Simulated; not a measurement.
# Cd2C2N4, r2SCAN: a self-consistent calculation at fixed positions

Program: an electronic-structure code (development build), plane waves with its own PAW datasets. The cell is strained, with displaced atoms. It was generated, and needn't be a real material.

## Input

Lengths are in Å, energies in eV and positions fractional. Keys for the starting density, mixing and convergence are left out.

```yaml
crystal:
  lattice:
    - [5.16948, 3.061929, 0.036625]
    - [-1.728424, 3.071047, -0.063008]
    - [0.071069, -2.106279, 4.958089]
  atoms:
    - { symbol: Cd, position: [0.002741, 0.989102, 0.994253] }
    - { symbol: Cd, position: [0.507078, 0.506493, 0.999323] }
    - { symbol: C, position: [0.250423, 0.750052, 0.502449] }
    - { symbol: C, position: [0.7477, 0.248257, 0.498125] }
    - { symbol: "N", position: [0.211442, 0.625169, 0.252978] }
    - { symbol: "N", position: [0.707737, 0.116062, 0.251194] }
    - { symbol: "N", position: [0.283947, 0.869478, 0.742367] }
    - { symbol: "N", position: [0.789674, 0.374357, 0.744127] }
kpoints:
  mp_grid: { grid: [3, 6, 4], shift: [0.0, 0.5, 0.0] }
magnetization:
  spin_polarized: false
scf:
  occupations: { method: fermi_dirac }
  lower_state_search: "off"
hamiltonian:
  pseudopotentials: { kind: paw }
  xc: r2scan
basis:
  ecutwfc: 500
```

## Result

- Free energy: -18578.9436 eV per cell, -2322.3679 eV per atom (its zero depends on the PAW datasets)
- Energy extrapolated to zero smearing: -18578.9436 eV per cell
- Valence electrons: 68
- k-points at the start of the run: 36
- Spin: not polarised

Electrons near each atom are the smooth valence density's integral over a sphere (radii in Å: Cd 1.40, C 1.06, N 1.02). The spheres may overlap, only waves up to 11 Å⁻¹ are summed, and the values aren't ionic charges.

| Atom | Electrons |
|---|---|
| Cd 1 | 18.64 |
| Cd 2 | 18.63 |
| C 3 | 5.38 |
| C 4 | 5.31 |
| N 5 | 5.35 |
| N 6 | 5.38 |
| N 7 | 5.46 |
| N 8 | 5.40 |

Long-wave Fourier components of the smooth valence density, as the integral over the cell of the density times exp(-iG·r), in electrons:

| h k l | d, Å | Re | Im |
|---|---|---|---|
| 1 0 0 | 5.901 | 0.02 | 0.40 |
| 0 0 1 | 4.930 | 27.1 | 0.66 |
| 1 0 -1 | 4.189 | -0.03 | -0.22 |
| 1 0 1 | 3.477 | 0.11 | 1.18 |
| 0 1 -1 | 3.354 | -0.03 | 1.28 |
| 0 1 0 | 3.280 | 0.07 | 1.79 |
| 1 1 -1 | 3.019 | 10.5 | -1.31 |
| 2 0 0 | 2.950 | 10.3 | -1.96 |
| 1 -1 0 | 2.927 | 10.7 | -1.05 |
| 1 -1 1 | 2.823 | 36.9 | -0.63 |
| 1 1 0 | 2.809 | 36.3 | -0.17 |
| 2 0 -1 | 2.770 | 35.6 | -1.97 |
| 0 0 2 | 2.465 | 14.9 | 0.57 |
| 0 1 -2 | 2.447 | -0.12 | 0.43 |

This state isn't known to be the ground state.
